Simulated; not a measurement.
# ScH4, HSE06: a self-consistent calculation at fixed positions

Program: an electronic-structure code (development build), plane waves with its own PAW datasets. The cell is a crystal's, with a point defect. It was generated, and needn't be a real material.

## Input

Lengths are in Å, energies in eV and positions fractional. Keys for the starting density, mixing and convergence are left out.

```yaml
crystal:
  lattice:
    - [-2.470449, 0.054312, 2.401333]
    - [2.466501, 0.00197, 2.397384]
    - [-0.052341, 4.847892, 0.056282]
  atoms:
    - { symbol: Sc, position: [0.027113, 0.953273, 0.95663] }
    - { symbol: H, position: [0.997903, 0.54209, 0.267162] }
    - { symbol: H, position: [0.481099, 0.974798, 0.684551] }
    - { symbol: H, position: [0.999916, 0.478017, 0.749913] }
    - { symbol: H, position: [0.480135, 0.974049, 0.181224] }
kpoints:
  mp_grid: { grid: [3, 3, 2], shift: [0, 0, 0] }
magnetization:
  spin_polarized: false
scf:
  occupations: { method: cold, width: 0.0115 }
hamiltonian:
  pseudopotentials: { kind: paw }
  xc: hse06
basis:
  ecutwfc: 420
```

## Result

The hybrid ran on the mesh above. Its free energy and density were then corrected to a 5×5×4 mesh, by adding the change that a PBE run showed between the two meshes.

- Free energy: -2198.0584 eV per cell, -439.6117 eV per atom (its zero depends on the PAW datasets)
- Valence electrons: 15
- k-points at the start of the run: 10
- Spin: not polarised

Electrons near each atom are the smooth valence density's integral over a sphere (radii in Å: Sc 1.40, H 0.66). The spheres may overlap, only waves up to 11 Å⁻¹ are summed, and the values aren't ionic charges.

| Atom | Electrons |
|---|---|
| Sc 1 | 9.43 |
| H 2 | 0.55 |
| H 3 | 0.58 |
| H 4 | 0.65 |
| H 5 | 0.61 |

Long-wave Fourier components of the smooth valence density, as its integral over the cell times exp(-iG·r), in electrons:

| h k l | d, Å | Re | Im |
|---|---|---|---|
| 0 0 1 | 4.846 | 8.02 | 2.30 |
| 1 0 0 | 3.442 | 6.72 | -1.36 |
| 0 1 0 | 3.438 | 6.50 | 2.35 |
| 1 0 1 | 2.849 | 5.90 | 0.65 |
| 0 1 1 | 2.807 | 5.40 | 3.12 |
| 0 1 -1 | 2.802 | 5.71 | 0.18 |
| 1 0 -1 | 2.765 | 5.21 | -2.53 |
| 1 -1 0 | 2.468 | 2.23 | -2.36 |
| 0 0 2 | 2.423 | 2.48 | 1.96 |
| 1 1 0 | 2.399 | 2.74 | 0.35 |
| 1 -1 1 | 2.219 | 4.20 | -0.97 |
| 1 -1 -1 | 2.180 | 3.46 | -2.94 |
| 1 1 1 | 2.170 | 4.26 | 1.61 |
| 1 1 -1 | 2.130 | 4.03 | -0.59 |

This state isn't known to be the ground state.
